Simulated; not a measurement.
# Eu, r2SCAN: a self-consistent calculation at fixed positions

Program: an electronic-structure code (development build), plane waves with its own PAW datasets. The system is an isolated atom, molecule or cluster in a periodic box.

## Input

Lengths are in Å, energies in eV and positions fractional. Keys for the starting density, mixing and convergence are left out.

```yaml
crystal:
  lattice:
    - [8.011027, 0.0, 0.0]
    - [0.0, 8.209133, 0.0]
    - [0.0, 0.0, 7.907837]
  atoms:
    - { symbol: Eu, position: [0.5, 0.5, 0.5], spin: 7.0 }
kpoints:
  mp_grid: { grid: [1, 1, 1], shift: [0.0, 0.0, 0.0] }
magnetization:
  spin_polarized: true
scf:
  occupations: { method: fermi_dirac, width: 0.0647 }
hamiltonian:
  pseudopotentials: { kind: paw }
  xc: r2scan
basis:
  ecutwfc: 500
```

## Result

- Free energy: -8778.4577 eV per cell, -8778.4577 eV per atom (its zero depends on the PAW datasets)
- Energy extrapolated to zero smearing: -8778.4577 eV per cell
- Valence electrons: 17
- k-points at the start of the run: 1
- Spin: collinear
- Total spin moment of the cell: about 7.0 μB

Electrons near each atom are the smooth valence density's integral over a sphere (radii in Å: Eu 1.40). The spheres may overlap, only waves up to 11 Å⁻¹ are summed, and the values aren't ionic charges. The spin moments are the program's own, from other spheres that don't overlap.

| Atom | Electrons | Spin moment, μB |
|---|---|---|
| Eu 1 | 14.65 | 7.06 |

Long-wave Fourier components of the smooth valence density, as its integral over the cell times exp(-iG·r), in electrons:

| h k l | d, Å | Re | Im |
|---|---|---|---|
| 0 1 0 | 8.209 | -15.2 | 0.00 |
| 1 0 0 | 8.011 | -15.1 | 0.00 |
| 0 0 1 | 7.908 | -15.0 | 0.00 |
| 1 1 0 | 5.733 | 13.8 | 0.00 |
| 1 -1 0 | 5.733 | 13.8 | 0.00 |
| 0 1 1 | 5.695 | 13.8 | 0.00 |
| 0 1 -1 | 5.695 | 13.8 | 0.00 |
| 1 0 1 | 5.628 | 13.7 | 0.00 |
| 1 0 -1 | 5.628 | 13.7 | 0.00 |
| 1 1 1 | 4.642 | -12.7 | 0.00 |
| 1 1 -1 | 4.642 | -12.7 | 0.00 |
| 1 -1 1 | 4.642 | -12.7 | 0.00 |
| 1 -1 -1 | 4.642 | -12.7 | 0.00 |
| 0 2 0 | 4.105 | 12.1 | 0.00 |

This state isn't known to be the ground state.
